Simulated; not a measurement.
# Hg2In4S8, r2SCAN: a self-consistent calculation at fixed positions

Program: an electronic-structure code (development build), plane waves with its own PAW datasets. The cell is disordered. It was generated, and needn't be a real material.

## Input

Lengths are in Å, energies in eV and positions fractional. Keys for the starting density, mixing and convergence are left out.

```yaml
crystal:
  lattice:
    - [5.861557, -1.203011, 2.210137]
    - [-1.781956, 6.953983, -0.235668]
    - [-1.17441, -1.271214, 7.675438]
  atoms:
    - { symbol: Hg, position: [0.476857, 0.420506, 0.167134] }
    - { symbol: Hg, position: [0.201192, 0.910158, 0.350039] }
    - { symbol: In, position: [0.668019, 0.7629, 0.442482] }
    - { symbol: In, position: [0.907093, 0.353313, 0.843223] }
    - { symbol: In, position: [0.932362, 0.418412, 0.240536] }
    - { symbol: In, position: [0.595073, 0.166247, 0.556631] }
    - { symbol: S, position: [0.799227, 0.684534, 0.773219] }
    - { symbol: S, position: [0.514875, 0.046447, 0.038716] }
    - { symbol: S, position: [0.247638, 0.872045, 0.799853] }
    - { symbol: S, position: [0.920644, 0.754067, 0.08477] }
    - { symbol: S, position: [0.153041, 0.589065, 0.540285] }
    - { symbol: S, position: [0.387802, 0.451038, 0.684993] }
    - { symbol: S, position: [0.335205, 0.647182, 0.988707] }
    - { symbol: S, position: [0.105012, 0.14112, 0.002476] }
kpoints:
  mp_grid: { grid: [3, 3, 3], shift: [0.0, 0.0, 0.5] }
magnetization:
  spin_polarized: false
scf:
  occupations: { method: cold, width: 0.1331 }
  lower_state_search: "off"
hamiltonian:
  pseudopotentials: { kind: paw }
  xc: r2scan
basis:
  ecutwfc: 500
```

## Result

- Free energy: -57343.4829 eV per cell, -4095.9631 eV per atom (its zero depends on the PAW datasets)
- Energy extrapolated to zero smearing: -57343.4842 eV per cell
- Valence electrons: 140
- k-points at the start of the run: 14
- Spin: not polarised

Electrons near each atom are the smooth valence density's integral over a sphere (radii in Å: Hg 1.40, In 1.40, S 1.32). The spheres may overlap, only waves up to 11 Å⁻¹ are summed, and the values aren't ionic charges.

| Atom | Electrons |
|---|---|
| Hg 1 | 18.53 |
| Hg 2 | 18.55 |
| In 3 | 11.29 |
| In 4 | 11.30 |
| In 5 | 11.33 |
| In 6 | 11.31 |
| S 7 | 5.04 |
| S 8 | 5.11 |
| S 9 | 5.08 |
| S 10 | 5.14 |
| S 11 | 5.14 |
| S 12 | 5.14 |
| S 13 | 5.10 |
| S 14 | 5.08 |

Long-wave Fourier components of the smooth valence density, as the integral over the cell of the density times exp(-iG·r), in electrons:

| h k l | d, Å | Re | Im |
|---|---|---|---|
| 0 0 1 | 7.641 | -1.02 | -20.1 |
| 0 1 0 | 6.500 | -13.0 | 0.96 |
| 1 0 0 | 5.681 | -5.91 | -4.46 |
| 1 -1 0 | 5.516 | -9.02 | -18.9 |
| 0 1 -1 | 5.107 | -18.9 | -14.5 |
| 1 -1 1 | 5.069 | -7.73 | -6.84 |
| 1 0 1 | 5.031 | -2.95 | 2.02 |
| 0 1 1 | 4.808 | -10.5 | -11.0 |
| 1 0 -1 | 4.199 | 14.6 | -6.74 |
| 1 -1 -1 | 4.047 | 20.4 | 14.9 |
| 0 0 2 | 3.820 | -4.44 | 2.86 |
| 1 1 0 | 3.617 | 8.81 | -6.34 |
| 1 -1 2 | 3.552 | 1.07 | -1.46 |
| 1 -2 0 | 3.490 | -12.3 | -29.0 |

This state isn't known to be the ground state.
